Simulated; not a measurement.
# O2Ta2, a composed functional: a self-consistent calculation at fixed positions

Program: an electronic-structure code (development build), plane waves with its own PAW datasets. The cell is strained, with displaced atoms. It was generated, and needn't be a real material.

## Input

Lengths are in Å, energies in eV and positions fractional. Keys for the starting density, mixing and convergence are left out.

```yaml
crystal:
  lattice:
    - [-2.171138, 0.019722, 2.23097]
    - [2.114795, 0.003693, 2.174626]
    - [-0.016028, 4.510443, 0.023415]
  atoms:
    - { symbol: O, position: [0.947029, 0.006852, 0.982959] }
    - { symbol: O, position: [0.473597, 0.5212, 0.500235] }
    - { symbol: Ta, position: [0.014693, 0.988861, 0.495569] }
    - { symbol: Ta, position: [0.468887, 0.55277, 0.95437] }
kpoints:
  mp_grid: { grid: [4, 4, 3], shift: [0, 0, 0] }
magnetization:
  spin_polarized: false
scf:
  occupations: { method: cold, width: 0.0807 }
hamiltonian:
  pseudopotentials: { kind: paw }
  xc: { exchange: pbesol, correlation: pbesol, exx: { coeff: 0.155 } }
basis:
  ecutwfc: 420
```

## Result

The hybrid ran on the mesh above. Its free energy and density were then corrected to a 6×6×4 mesh, by adding the change that a PBEsol run showed between the two meshes.

- Free energy: -20776.3297 eV per cell, -5194.0824 eV per atom (its zero depends on the PAW datasets)
- Valence electrons: 38
- k-points at the start of the run: 26
- Spin: not polarised

Electrons near each atom are the smooth valence density's integral over a sphere (radii in Å: O 0.95, Ta 1.40). The spheres may overlap, only waves up to 11 Å⁻¹ are summed, and the values aren't ionic charges.

| Atom | Electrons |
|---|---|
| O 1 | 5.85 |
| O 2 | 5.89 |
| Ta 3 | 11.69 |
| Ta 4 | 11.72 |

Long-wave Fourier components of the smooth valence density, as its integral over the cell times exp(-iG·r), in electrons:

| h k l | d, Å | Re | Im |
|---|---|---|---|
| 0 0 1 | 4.510 | -0.41 | 2.99 |
| 1 0 0 | 3.112 | -0.07 | -1.31 |
| 0 1 0 | 3.032 | 0.41 | 3.09 |
| 1 0 1 | 2.576 | -2.78 | 0.17 |
| 1 0 -1 | 2.546 | -2.97 | 2.70 |
| 0 1 1 | 2.519 | -2.75 | -0.56 |
| 0 1 -1 | 2.514 | -1.77 | 1.73 |
| 0 0 2 | 2.255 | 14.7 | 3.31 |
| 1 1 0 | 2.202 | 14.8 | 0.40 |
| 1 -1 0 | 2.142 | 13.4 | 3.47 |
| 1 1 1 | 1.987 | -0.27 | 1.58 |
| 1 1 -1 | 1.971 | -0.36 | -0.80 |
| 1 -1 1 | 1.940 | -1.19 | 3.29 |
| 1 -1 -1 | 1.930 | -0.03 | 1.27 |

This state isn't known to be the ground state.
